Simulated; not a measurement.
# Cl6B2, PBE: a self-consistent calculation at fixed positions

Program: an electronic-structure code (development build), plane waves with its own PAW datasets. The cell is strained, with displaced atoms. It was generated, and needn't be a real material.

## Input

Lengths are in Å, energies in eV and positions fractional. Keys for the starting density, mixing and convergence are left out.

```yaml
crystal:
  lattice:
    - [3.022035, 5.468776, -0.123311]
    - [-3.064926, 5.493539, -0.042038]
    - [-0.087557, -0.102844, 6.662785]
  atoms:
    - { symbol: Cl, position: [0.036924, 0.35895, 0.266476] }
    - { symbol: Cl, position: [0.654833, 0.392587, 0.730826] }
    - { symbol: Cl, position: [0.608293, 0.049395, 0.240063] }
    - { symbol: Cl, position: [0.97876, 0.638105, 0.756653] }
    - { symbol: Cl, position: [0.296787, 0.652078, 0.252764] }
    - { symbol: Cl, position: [0.369889, 0.961112, 0.765065] }
    - { symbol: B, position: [0.329507, 0.328923, 0.265007] }
    - { symbol: B, position: [0.686706, 0.660067, 0.710378] }
kpoints:
  mp_grid: { grid: [4, 4, 3], shift: [0.5, 0.5, 0.0] }
magnetization:
  spin_polarized: false
scf:
  occupations: { method: fermi_dirac, width: 0.0174 }
  lower_state_search: "off"
hamiltonian:
  pseudopotentials: { kind: paw }
  xc: pbe
basis:
  ecutwfc: 420
```

## Result

- Free energy: -6795.5126 eV per cell, -849.4391 eV per atom (its zero depends on the PAW datasets)
- Energy extrapolated to zero smearing: -6795.5126 eV per cell
- Valence electrons: 48
- k-points at the start of the run: 24
- Spin: not polarised

Electrons near each atom are the smooth valence density's integral over a sphere (radii in Å: Cl 1.28, B 1.15). The spheres may overlap, only waves up to 11 Å⁻¹ are summed, and the values aren't ionic charges.

| Atom | Electrons |
|---|---|
| Cl 1 | 6.35 |
| Cl 2 | 6.29 |
| Cl 3 | 6.35 |
| Cl 4 | 6.30 |
| Cl 5 | 6.21 |
| Cl 6 | 6.21 |
| B 7 | 3.30 |
| B 8 | 3.06 |

Long-wave Fourier components of the smooth valence density, as its integral over the cell times exp(-iG·r), in electrons:

| h k l | d, Å | Re | Im |
|---|---|---|---|
| 0 0 1 | 6.659 | -1.06 | -0.09 |
| 1 1 0 | 5.479 | -6.09 | 0.26 |
| 0 1 0 | 5.340 | -6.12 | 0.61 |
| 1 0 0 | 5.301 | -3.81 | -1.85 |
| 1 1 -1 | 4.296 | -8.69 | 0.15 |
| 1 0 -1 | 4.226 | 6.81 | -0.04 |
| 0 1 1 | 4.183 | -4.45 | -0.29 |
| 1 1 1 | 4.169 | 7.55 | 1.10 |
| 0 1 -1 | 4.149 | 7.82 | 1.63 |
| 1 0 1 | 4.072 | -7.21 | -1.13 |
| 0 0 2 | 3.329 | -26.0 | 0.16 |
| 1 2 0 | 3.144 | -5.92 | 0.97 |
| 2 1 0 | 3.120 | -6.41 | 0.20 |
| 1 -1 0 | 3.043 | -9.85 | -1.36 |

This state isn't known to be the ground state.
